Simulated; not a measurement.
# Bi4Br4S4, r2SCAN: a self-consistent calculation at fixed positions

Program: an electronic-structure code (development build), plane waves with its own PAW datasets. The cell is a crystal's, with a point defect. It was generated, and needn't be a real material.

## Input

Lengths are in Å, energies in eV and positions fractional. Keys for the starting density, mixing and convergence are left out.

```yaml
crystal:
  lattice:
    - [8.085791, -0.010893, 0.054399]
    - [-0.013174, 9.990101, -0.069061]
    - [0.027199, -0.02855, 4.097659]
  atoms:
    - { symbol: Bi, position: [0.134652, 0.126016, 0.257257] }
    - { symbol: Bi, position: [0.864554, 0.852525, 0.74518] }
    - { symbol: Bi, position: [0.636985, 0.358783, 0.258566] }
    - { symbol: Bi, position: [0.36238, 0.626342, 0.722764] }
    - { symbol: Br, position: [0.796906, 0.054016, 0.240832] }
    - { symbol: S, position: [0.187436, 0.963521, 0.752405] }
    - { symbol: S, position: [0.303478, 0.462222, 0.246476] }
    - { symbol: S, position: [0.688259, 0.534488, 0.714713] }
    - { symbol: S, position: [0.474543, 0.832836, 0.241527] }
    - { symbol: Br, position: [0.523967, 0.183309, 0.744171] }
    - { symbol: Br, position: [0.98694, 0.68785, 0.269327] }
    - { symbol: Br, position: [0.017468, 0.319852, 0.736824] }
kpoints:
  mp_grid: { grid: [3, 2, 5], shift: [0.5, 0.5, 0.0] }
magnetization:
  spin_polarized: false
scf:
  occupations: { method: fermi_dirac, width: 0.0652 }
  lower_state_search: "off"
hamiltonian:
  pseudopotentials: { kind: paw }
  xc: r2scan
total_charge: 2
basis:
  ecutwfc: 500
```

## Result

- Free energy: -64455.7485 eV per cell, -5371.3124 eV per atom (its zero depends on the PAW datasets)
- Energy extrapolated to zero smearing: -64455.6718 eV per cell
- Valence electrons: 110
- k-points at the start of the run: 15
- Spin: not polarised

Electrons near each atom are the smooth valence density's integral over a sphere (radii in Å: Bi 1.40, Br 1.40, S 1.32). The spheres may overlap, only waves up to 11 Å⁻¹ are summed, and the values aren't ionic charges.

| Atom | Electrons |
|---|---|
| Bi 1 | 12.53 |
| Bi 2 | 12.48 |
| Bi 3 | 12.53 |
| Bi 4 | 12.52 |
| Br 5 | 6.05 |
| S 6 | 5.17 |
| S 7 | 5.14 |
| S 8 | 5.17 |
| S 9 | 4.86 |
| Br 10 | 6.05 |
| Br 11 | 6.03 |
| Br 12 | 5.99 |

Long-wave Fourier components of the smooth valence density, as its integral over the cell times exp(-iG·r), in electrons:

| h k l | d, Å | Re | Im |
|---|---|---|---|
| 0 1 0 | 9.989 | 0.36 | -1.61 |
| 1 0 0 | 8.085 | 1.18 | 0.75 |
| 1 -1 0 | 6.292 | 17.8 | -1.59 |
| 1 1 0 | 6.277 | 20.2 | 2.48 |
| 0 2 0 | 4.995 | -2.37 | -1.31 |
| 1 -2 0 | 4.254 | 19.7 | -3.48 |
| 1 2 0 | 4.245 | -23.1 | -3.53 |
| 0 0 1 | 4.097 | -4.33 | -0.01 |
| 2 0 0 | 4.043 | -1.27 | -1.05 |
| 0 1 -1 | 3.809 | 20.4 | 1.21 |
| 0 1 1 | 3.772 | -15.7 | -2.77 |
| 2 -1 0 | 3.751 | 29.5 | -1.49 |
| 2 1 0 | 3.744 | -29.2 | -1.58 |
| 1 0 1 | 3.675 | 0.57 | -0.07 |

This state isn't known to be the ground state.
